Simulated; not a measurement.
# K3RbPb2Cd2, a composed functional: a self-consistent calculation at fixed positions

Program: an electronic-structure code (development build), plane waves with its own PAW datasets. The cell is a crystal's, with a point defect. It was generated, and needn't be a real material.

## Input

Lengths are in Å, energies in eV and positions fractional. Keys for the starting density, mixing and convergence are left out.

```yaml
crystal:
  lattice:
    - [-6.261315, 0.059152, -0.000178]
    - [0.039546, -4.198811, 5.454201]
    - [-0.039244, 4.047847, 5.335663]
  atoms:
    - { symbol: K, position: [0.759525, 0.33931, 0.996396] }
    - { symbol: Rb, position: [0.23397, 0.020272, 0.319347] }
    - { symbol: K, position: [0.735507, 0.980059, 0.667121] }
    - { symbol: K, position: [0.249707, 0.684545, 0.958235] }
    - { symbol: Pb, position: [0.750272, 0.781749, 0.232365] }
    - { symbol: Pb, position: [0.249449, 0.234103, 0.786592] }
    - { symbol: Cd, position: [0.006861, 0.469845, 0.494151] }
    - { symbol: Cd, position: [0.495699, 0.480518, 0.49746] }
kpoints:
  mp_grid: { grid: [2, 2, 2], shift: [0, 0, 0] }
magnetization:
  spin_polarized: false
scf:
  occupations: { method: fermi_dirac }
hamiltonian:
  pseudopotentials: { kind: paw }
  xc:
    exchange: pbe
    correlation: pbe
    exx: [{ coeff: 0.261, omega: 0.901 }, { coeff: 0.079 }]
basis:
  ecutwfc: 420
```

## Result

The hybrid ran on the mesh above. Its free energy and density were then corrected to a 3×3×3 mesh, by adding the change that a PBE run showed between the two meshes.

- Free energy: -48219.6102 eV per cell, -6027.4513 eV per atom (its zero depends on the PAW datasets)
- Valence electrons: 104
- k-points at the start of the run: 8
- Spin: not polarised

Electrons near each atom are the smooth valence density's integral over a sphere (radii in Å: K 1.40, Rb 1.40, Pb 1.40, Cd 1.40). The spheres may overlap, only waves up to 11 Å⁻¹ are summed, and the values aren't ionic charges.

| Atom | Electrons |
|---|---|
| K 1 | 7.85 |
| Rb 2 | 7.49 |
| K 3 | 7.85 |
| K 4 | 7.85 |
| Pb 5 | 12.12 |
| Pb 6 | 12.22 |
| Cd 7 | 18.79 |
| Cd 8 | 18.81 |

Long-wave Fourier components of the smooth valence density, as its integral over the cell times exp(-iG·r), in electrons:

| h k l | d, Å | Re | Im |
|---|---|---|---|
| 0 1 0 | 6.641 | -24.6 | -5.27 |
| 0 0 1 | 6.462 | -24.1 | 0.92 |
| 1 0 0 | 6.261 | 0.56 | -0.94 |
| 0 1 1 | 5.393 | 41.0 | 3.32 |
| 1 -1 0 | 4.590 | 11.0 | 3.43 |
| 1 0 1 | 4.531 | 11.5 | -2.00 |
| 1 1 0 | 4.521 | -10.9 | 0.24 |
| 1 0 -1 | 4.463 | -10.4 | 0.77 |
| 0 1 -1 | 4.122 | 4.09 | 4.51 |
| 1 1 1 | 4.087 | -0.02 | -1.02 |
| 1 -1 -1 | 4.085 | -0.70 | -1.23 |
| 1 -1 1 | 3.473 | -15.2 | -5.37 |
| 1 1 -1 | 3.413 | 14.5 | -2.65 |
| 0 2 1 | 3.330 | -36.7 | -9.48 |

This state isn't known to be the ground state.
